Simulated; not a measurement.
# CuO2Ca2Cl2, a composed functional: a self-consistent calculation at fixed positions

Program: an electronic-structure code (development build), plane waves with its own PAW datasets. The cell is strained, with displaced atoms. It was generated, and needn't be a real material.

## Input

Lengths are in Å, energies in eV and positions fractional. Keys for the starting density, mixing and convergence are left out.

```yaml
crystal:
  lattice:
    - [0.020138, 3.936442, 0.015455]
    - [3.901039, 0.020138, 0.014671]
    - [1.932175, 1.948357, -7.596649]
  atoms:
    - { symbol: Cu, position: [0.034174, 0.013085, 0.992892] }
    - { symbol: O, position: [0.490392, 0.001212, 0.012491] }
    - { symbol: O, position: [0.995501, 0.4934, 0.011242] }
    - { symbol: Ca, position: [0.429994, 0.40506, 0.211711] }
    - { symbol: Ca, position: [0.597983, 0.626051, 0.783737] }
    - { symbol: Cl, position: [0.177973, 0.17372, 0.643595] }
    - { symbol: Cl, position: [0.845927, 0.83352, 0.364714] }
kpoints:
  mp_grid: { grid: [3, 3, 2], shift: [0, 0, 0] }
magnetization:
  spin_polarized: false
scf:
  occupations: { method: fermi_dirac, width: 0.0126 }
hamiltonian:
  pseudopotentials: { kind: paw }
  xc:
    exchange: hjs_pbesol
    correlation: pbesol
    exx: { coeff: 0.261, omega: 0.189 }
total_charge: -1
basis:
  ecutwfc: 420
```

## Result

The hybrid ran on the mesh above. Its free energy and density were then corrected to a 5×5×3 mesh, by adding the change that a PBEsol run showed between the two meshes.

- Free energy: -13461.4313 eV per cell, -1923.0616 eV per atom (its zero depends on the PAW datasets)
- Valence electrons: 66
- k-points at the start of the run: 10
- Spin: not polarised

Electrons near each atom are the smooth valence density's integral over a sphere (radii in Å: Cu 1.40, O 0.95, Ca 1.40, Cl 1.28). The spheres may overlap, only waves up to 11 Å⁻¹ are summed, and the values aren't ionic charges.

| Atom | Electrons |
|---|---|
| Cu 1 | 19.52 |
| O 2 | 5.73 |
| O 3 | 5.72 |
| Ca 4 | 8.50 |
| Ca 5 | 8.44 |
| Cl 6 | 6.31 |
| Cl 7 | 6.30 |

Long-wave Fourier components of the smooth valence density, as its integral over the cell times exp(-iG·r), in electrons:

| h k l | d, Å | Re | Im |
|---|---|---|---|
| 0 0 1 | 7.611 | 25.8 | 0.17 |
| 1 0 0 | 3.818 | 8.85 | -2.90 |
| 0 0 2 | 3.806 | 12.7 | -0.36 |
| 1 0 1 | 3.804 | 9.84 | -2.47 |
| 0 1 0 | 3.785 | 10.2 | -0.66 |
| 0 1 1 | 3.772 | 8.80 | -0.16 |
| 1 0 -1 | 3.122 | 10.4 | -4.01 |
| 0 1 -1 | 3.104 | 12.6 | -2.72 |
| 1 0 2 | 3.099 | 14.2 | -1.37 |
| 0 1 2 | 3.082 | 12.5 | 0.05 |
| 1 1 1 | 2.785 | 21.5 | -5.97 |
| 1 -1 0 | 2.757 | 21.8 | -2.32 |
| 1 1 0 | 2.625 | 5.30 | -4.87 |
| 1 1 2 | 2.606 | 2.06 | -1.63 |

This state isn't known to be the ground state.
